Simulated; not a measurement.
# PbO8Cu6, r2SCAN: a self-consistent calculation at fixed positions

Program: an electronic-structure code (development build), plane waves with its own PAW datasets. The cell matches entry 2102005 of the Crystallography Open Database, at 1.008 times its volume per atom.

## Input

Lengths are in Å, energies in eV and positions fractional. Keys for the starting density, mixing and convergence are left out.

```yaml
crystal:
  lattice:
    - [0.0, 4.322707, 4.322707]
    - [4.322707, 0.0, 4.322707]
    - [4.322707, 4.322707, 0.0]
  atoms:
    - { symbol: Pb, position: [0.0, 0.0, 0.0] }
    - { symbol: O, position: [0.748, 0.252, 0.252] }
    - { symbol: O, position: [0.252, 0.748, 0.252] }
    - { symbol: O, position: [0.252, 0.748, 0.748] }
    - { symbol: O, position: [0.748, 0.252, 0.748] }
    - { symbol: O, position: [0.252, 0.252, 0.748] }
    - { symbol: O, position: [0.748, 0.748, 0.252] }
    - { symbol: O, position: [0.25, 0.25, 0.25] }
    - { symbol: O, position: [0.75, 0.75, 0.75] }
    - { symbol: Cu, position: [0.5, 0.0, 0.0] }
    - { symbol: Cu, position: [0.5, 0.0, 0.5] }
    - { symbol: Cu, position: [0.0, 0.5, 0.5] }
    - { symbol: Cu, position: [0.0, 0.5, 0.0] }
    - { symbol: Cu, position: [0.5, 0.5, 0.0] }
    - { symbol: Cu, position: [0.0, 0.0, 0.5] }
kpoints:
  mp_grid: { grid: [4, 4, 4], shift: [0.0, 0.0, 0.0] }
magnetization:
  spin_polarized: false
scf:
  occupations: { method: fermi_dirac }
  lower_state_search: "off"
hamiltonian:
  pseudopotentials: { kind: paw }
  xc: r2scan
basis:
  ecutwfc: 500
```

## Result

- Free energy: -56244.0808 eV per cell, -3749.6054 eV per atom (its zero depends on the PAW datasets)
- Energy extrapolated to zero smearing: -56243.9362 eV per cell
- Valence electrons: 176
- k-points at the start of the run: 8
- Spin: not polarised

Electrons near each atom are the smooth valence density's integral over a sphere (radii in Å: Pb 1.40, O 0.95, Cu 1.40). The spheres may overlap, only waves up to 11 Å⁻¹ are summed, and the values aren't ionic charges.

| Atom | Electrons |
|---|---|
| Pb 1 | 12.31 |
| O 2 | 5.66 |
| O 3 | 5.66 |
| O 4 | 5.66 |
| O 5 | 5.66 |
| O 6 | 5.66 |
| O 7 | 5.66 |
| O 8 | 5.67 |
| O 9 | 5.67 |
| Cu 10 | 18.50 |
| Cu 11 | 18.50 |
| Cu 12 | 18.50 |
| Cu 13 | 18.50 |
| Cu 14 | 18.50 |
| Cu 15 | 18.50 |

Long-wave Fourier components of the smooth valence density, as its integral over the cell times exp(-iG·r), in electrons:

| h k l | d, Å | Re | Im |
|---|---|---|---|
| 0 0 1 | 4.991 | 10.1 | 0.00 |
| 0 1 0 | 4.991 | 10.1 | 0.00 |
| 1 0 0 | 4.991 | 10.1 | 0.00 |
| 1 1 1 | 4.991 | 10.1 | 0.00 |
| 0 1 1 | 4.323 | -22.8 | 0.00 |
| 1 0 1 | 4.323 | -22.8 | 0.00 |
| 1 1 0 | 4.323 | -22.8 | 0.00 |
| 0 1 -1 | 3.057 | -21.5 | 0.00 |
| 1 0 -1 | 3.057 | -21.5 | 0.00 |
| 1 1 2 | 3.057 | -21.5 | 0.00 |
| 1 2 1 | 3.057 | -21.5 | 0.00 |
| 1 -1 0 | 3.057 | -21.5 | 0.00 |
| 2 1 1 | 3.057 | -21.5 | 0.00 |
| 0 1 2 | 2.607 | 6.47 | 0.00 |

This state isn't known to be the ground state.
